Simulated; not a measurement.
# Pt2O4, PBE: a self-consistent calculation at fixed positions

Program: an electronic-structure code (development build), plane waves with its own PAW datasets. The cell is strained, with displaced atoms. It was generated, and needn't be a real material.

## Input

Lengths are in Å, energies in eV and positions fractional. Keys for the starting density, mixing and convergence are left out.

```yaml
crystal:
  lattice:
    - [4.484327, -0.042808, -0.018895]
    - [-0.04333, 4.614666, -0.005679]
    - [-0.013215, -0.003924, 3.132633]
  atoms:
    - { symbol: Pt, position: [0.991081, 0.026165, 0.091547] }
    - { symbol: Pt, position: [0.487274, 0.476233, 0.472713] }
    - { symbol: O, position: [0.266749, 0.364348, 0.977786] }
    - { symbol: O, position: [0.76519, 0.677065, 0.033437] }
    - { symbol: O, position: [0.73817, 0.194207, 0.455433] }
    - { symbol: O, position: [0.226783, 0.817521, 0.389997] }
kpoints:
  mp_grid: { grid: [4, 4, 6], shift: [0.0, 0.5, 0.0] }
magnetization:
  spin_polarized: false
scf:
  occupations: { method: fermi_dirac }
  lower_state_search: "off"
hamiltonian:
  pseudopotentials: { kind: paw }
  xc: pbe
basis:
  ecutwfc: 420
```

## Result

- Free energy: -27303.6009 eV per cell, -4550.6002 eV per atom (its zero depends on the PAW datasets)
- Energy extrapolated to zero smearing: -27303.5464 eV per cell
- Valence electrons: 60
- k-points at the start of the run: 48
- Spin: not polarised

Electrons near each atom are the smooth valence density's integral over a sphere (radii in Å: Pt 1.40, O 0.95). The spheres may overlap, only waves up to 11 Å⁻¹ are summed, and the values aren't ionic charges.

| Atom | Electrons |
|---|---|
| Pt 1 | 18.13 |
| Pt 2 | 17.99 |
| O 3 | 5.81 |
| O 4 | 5.68 |
| O 5 | 5.98 |
| O 6 | 5.87 |

Long-wave Fourier components of the smooth valence density, as the integral over the cell of the density times exp(-iG·r), in electrons:

| h k l | d, Å | Re | Im |
|---|---|---|---|
| 0 1 0 | 4.614 | -1.84 | -3.69 |
| 1 0 0 | 4.484 | 0.35 | -0.29 |
| 1 -1 0 | 3.246 | 21.8 | 0.69 |
| 1 1 0 | 3.186 | 23.1 | 3.64 |
| 0 0 1 | 3.132 | -0.64 | -12.3 |
| 0 1 -1 | 2.595 | 8.30 | 6.21 |
| 0 1 1 | 2.589 | 11.0 | -3.31 |
| 1 0 -1 | 2.578 | 16.4 | 4.11 |
| 1 0 1 | 2.558 | 16.4 | -3.43 |
| 0 2 0 | 2.307 | 7.63 | 0.80 |
| 1 -1 -1 | 2.259 | 10.6 | 5.56 |
| 1 -1 1 | 2.249 | 9.04 | -0.09 |
| 1 1 -1 | 2.242 | -11.1 | 6.31 |
| 2 0 0 | 2.242 | 1.87 | 1.96 |

This state isn't known to be the ground state.
